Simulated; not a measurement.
# Cl4Be2, PBE: a self-consistent calculation at fixed positions

Program: an electronic-structure code (development build), plane waves with its own PAW datasets. The cell is a known structure type with other elements put in, then strained and with its atoms displaced. It was generated, and needn't be a real material.

## Input

Lengths are in Å, energies in eV and positions fractional. Keys for the starting density, mixing and convergence are left out.

```yaml
crystal:
  lattice:
    - [0.070481, 0.016046, 5.178752]
    - [5.246651, 0.026582, 0.070812]
    - [2.612918, 4.892116, -2.538909]
  atoms:
    - { symbol: Cl, position: [0.145602, 0.109277, 0.23961] }
    - { symbol: Cl, position: [0.889145, 0.889551, 0.75007] }
    - { symbol: Cl, position: [0.449973, 0.313815, 0.768178] }
    - { symbol: Cl, position: [0.659037, 0.642589, 0.226769] }
    - { symbol: Be, position: [0.273392, 0.946101, 0.064202] }
    - { symbol: Be, position: [0.7608, 0.985515, 0.996154] }
kpoints:
  mp_grid: { grid: [4, 4, 4], shift: [0.5, 0.0, 0.5] }
magnetization:
  spin_polarized: false
scf:
  occupations: { method: gaussian, width: 0.0469 }
  lower_state_search: "off"
hamiltonian:
  pseudopotentials: { kind: paw }
  xc: pbe
basis:
  ecutwfc: 420
```

## Result

- Free energy: -4511.1365 eV per cell, -751.8561 eV per atom (its zero depends on the PAW datasets)
- Energy extrapolated to zero smearing: -4511.1365 eV per cell
- Valence electrons: 32
- k-points at the start of the run: 32
- Spin: not polarised

Electrons near each atom are the smooth valence density's integral over a sphere (radii in Å: Cl 1.28, Be 1.31). The spheres may overlap, only waves up to 11 Å⁻¹ are summed, and the values aren't ionic charges.

| Atom | Electrons |
|---|---|
| Cl 1 | 6.28 |
| Cl 2 | 6.23 |
| Cl 3 | 6.31 |
| Cl 4 | 6.29 |
| Be 5 | 2.12 |
| Be 6 | 2.66 |

Long-wave Fourier components of the smooth valence density, as its integral over the cell times exp(-iG·r), in electrons:

| h k l | d, Å | Re | Im |
|---|---|---|---|
| 0 0 1 | 4.887 | 3.95 | -0.20 |
| 0 1 1 | 4.641 | 3.81 | 1.05 |
| 0 1 0 | 4.602 | 4.76 | -0.30 |
| 1 0 0 | 4.586 | -0.73 | 2.07 |
| 1 0 -1 | 4.564 | 1.11 | 1.58 |
| 1 1 0 | 3.736 | -0.25 | 0.23 |
| 1 -1 -1 | 3.636 | -0.51 | 0.91 |
| 1 1 1 | 2.984 | -13.9 | 1.93 |
| 1 1 -1 | 2.951 | 13.5 | -2.26 |
| 1 -1 -2 | 2.921 | -12.1 | 4.57 |
| 1 -1 0 | 2.913 | 12.0 | -3.59 |
| 0 1 2 | 2.780 | -0.14 | 0.27 |
| 1 0 1 | 2.765 | -1.60 | -0.52 |
| 0 1 -1 | 2.755 | -1.02 | -0.50 |

This state isn't known to be the ground state.
